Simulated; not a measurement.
# Hg10Mo2, PBE with spin-orbit coupling: a self-consistent calculation at fixed positions

Program: an electronic-structure code (development build), plane waves with its own PAW datasets. The cell is a known structure type with other elements put in, then strained and with its atoms displaced. It was generated, and needn't be a real material.

## Input

Lengths are in Å, energies in eV and positions fractional. Keys for the starting density, mixing and convergence are left out.

```yaml
crystal:
  lattice:
    - [5.947069, 0.144673, -0.023208]
    - [-2.848244, 4.725596, -0.030654]
    - [-0.04186, -0.088014, 10.171135]
  atoms:
    - { symbol: Hg, position: [0.298956, 0.298633, 0.245506] }
    - { symbol: Hg, position: [0.0136, 0.352826, 0.772457] }
    - { symbol: Hg, position: [0.679039, 0.013053, 0.248737] }
    - { symbol: Hg, position: [0.665765, 0.657908, 0.748911] }
    - { symbol: Hg, position: [0.983623, 0.688585, 0.262528] }
    - { symbol: Hg, position: [0.314471, 0.988223, 0.755969] }
    - { symbol: Hg, position: [0.978282, 0.987884, 0.00169] }
    - { symbol: Hg, position: [0.028485, 0.005271, 0.510405] }
    - { symbol: Mo, position: [0.373424, 0.705878, 0.502982] }
    - { symbol: Mo, position: [0.668112, 0.356193, 0.00427] }
    - { symbol: Hg, position: [0.372947, 0.705287, 0.012425] }
    - { symbol: Hg, position: [0.640421, 0.328864, 0.510158] }
kpoints:
  mp_grid: { grid: [4, 4, 2], shift: [0.5, 0.0, 0.0] }
magnetization:
  noncollinear: true
  spin_orbit: true
scf:
  occupations: { method: cold, width: 0.0535 }
hamiltonian:
  pseudopotentials: { kind: paw_fr }
  xc: pbe
basis:
  ecutwfc: 420
```

## Result

- Free energy: -148447.5252 eV per cell, -12370.6271 eV per atom (its zero depends on the PAW datasets)
- Energy extrapolated to zero smearing: -148447.5249 eV per cell
- Valence electrons: 228
- k-points at the start of the run: 16
- Spin: spinor wavefunctions, with every site's spin moment under 0.01 μB

Electrons near each atom are the smooth valence density's integral over a sphere (radii in Å: Hg 1.40, Mo 1.40). The spheres may overlap, only waves up to 11 Å⁻¹ are summed, and the values aren't ionic charges.

| Atom | Electrons |
|---|---|
| Hg 1 | 18.52 |
| Hg 2 | 18.50 |
| Hg 3 | 18.52 |
| Hg 4 | 18.53 |
| Hg 5 | 18.52 |
| Hg 6 | 18.53 |
| Hg 7 | 18.52 |
| Hg 8 | 18.50 |
| Mo 9 | 12.12 |
| Mo 10 | 12.13 |
| Hg 11 | 18.52 |
| Hg 12 | 18.52 |

Long-wave Fourier components of the smooth valence density, as its integral over the cell times exp(-iG·r), in electrons:

| h k l | d, Å | Re | Im |
|---|---|---|---|
| 0 0 1 | 10.170 | 2.48 | 0.53 |
| 1 0 0 | 5.168 | 3.42 | 0.51 |
| 0 0 2 | 5.085 | -10.8 | -1.18 |
| 1 -1 0 | 4.940 | 12.5 | -6.09 |
| 0 1 0 | 4.793 | 13.5 | 4.00 |
| 1 0 -1 | 4.636 | 0.00 | -1.75 |
| 1 0 1 | 4.578 | 3.97 | -5.06 |
| 1 -1 1 | 4.448 | 0.48 | 13.6 |
| 1 -1 -1 | 4.439 | -3.10 | 17.9 |
| 0 1 -1 | 4.365 | 1.26 | 15.8 |
| 0 1 1 | 4.307 | -2.63 | 2.81 |
| 1 0 -2 | 3.653 | -6.36 | -4.41 |
| 1 0 2 | 3.596 | -5.51 | 10.1 |
| 1 -1 2 | 3.548 | 4.29 | -3.70 |

A later search on this cell and these settings reached a state 82 meV per atom lower, so the state above isn't the ground state.
